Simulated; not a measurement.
# Zn7Fe, PBE: a self-consistent calculation at fixed positions

Program: an electronic-structure code (development build), plane waves with its own PAW datasets. The cell is a crystal's, with a point defect. It was generated, and needn't be a real material.

## Input

Lengths are in Å, energies in eV and positions fractional. Keys for the starting density, mixing and convergence are left out.

```yaml
crystal:
  lattice:
    - [4.051077, 2.268818, -0.005461]
    - [-2.7507, 4.624207, -0.15094]
    - [2.778319, -0.146138, 5.035698]
  atoms:
    - { symbol: Zn, position: [0.022023, 0.281832, 0.240003] }
    - { symbol: Zn, position: [0.097183, 0.708641, 0.15683] }
    - { symbol: Fe, position: [0.559353, 0.032862, 0.252585] }
    - { symbol: Zn, position: [0.575982, 0.495471, 0.211622] }
    - { symbol: Zn, position: [0.507506, 0.452858, 0.738827] }
    - { symbol: Zn, position: [0.501714, 0.985609, 0.760827] }
    - { symbol: Zn, position: [0.102857, 0.128864, 0.689076] }
    - { symbol: Zn, position: [0.929254, 0.72061, 0.751369] }
kpoints:
  mp_grid: { grid: [4, 4, 4], shift: [0.0, 0.0, 0.0] }
magnetization:
  spin_polarized: false
scf:
  occupations: { method: fermi_dirac }
  lower_state_search: "off"
hamiltonian:
  pseudopotentials: { kind: paw }
  xc: pbe
basis:
  ecutwfc: 420
```

## Result

- Free energy: -27711.3607 eV per cell, -3463.9201 eV per atom (its zero depends on the PAW datasets)
- Energy extrapolated to zero smearing: -27711.2498 eV per cell
- Valence electrons: 100
- k-points at the start of the run: 36
- Spin: not polarised

Electrons near each atom are the smooth valence density's integral over a sphere (radii in Å: Zn 1.40, Fe 1.40). The spheres may overlap, only waves up to 11 Å⁻¹ are summed, and the values aren't ionic charges.

| Atom | Electrons |
|---|---|
| Zn 1 | 11.34 |
| Zn 2 | 11.31 |
| Fe 3 | 15.43 |
| Zn 4 | 11.29 |
| Zn 5 | 11.39 |
| Zn 6 | 11.36 |
| Zn 7 | 11.44 |
| Zn 8 | 11.34 |

Long-wave Fourier components of the smooth valence density, as its integral over the cell times exp(-iG·r), in electrons:

| h k l | d, Å | Re | Im |
|---|---|---|---|
| 0 1 0 | 5.117 | 4.37 | -2.75 |
| 0 0 1 | 4.995 | 4.80 | -2.51 |
| 0 1 -1 | 4.301 | 0.50 | 2.27 |
| 1 0 0 | 4.215 | -6.33 | 1.29 |
| 1 0 1 | 4.204 | 4.27 | 1.07 |
| 1 -1 1 | 3.525 | 5.21 | 17.1 |
| 1 1 0 | 3.439 | -6.60 | 2.63 |
| 0 1 1 | 3.123 | -9.82 | 11.4 |
| 1 -1 0 | 3.095 | -0.84 | -8.14 |
| 1 1 1 | 3.028 | 2.82 | 4.20 |
| 1 0 -1 | 2.710 | -2.87 | -0.76 |
| 1 -1 2 | 2.704 | -5.02 | -1.01 |
| 1 0 2 | 2.701 | 3.81 | -13.0 |
| 1 1 -1 | 2.671 | 0.89 | 7.19 |

This state isn't known to be the ground state.
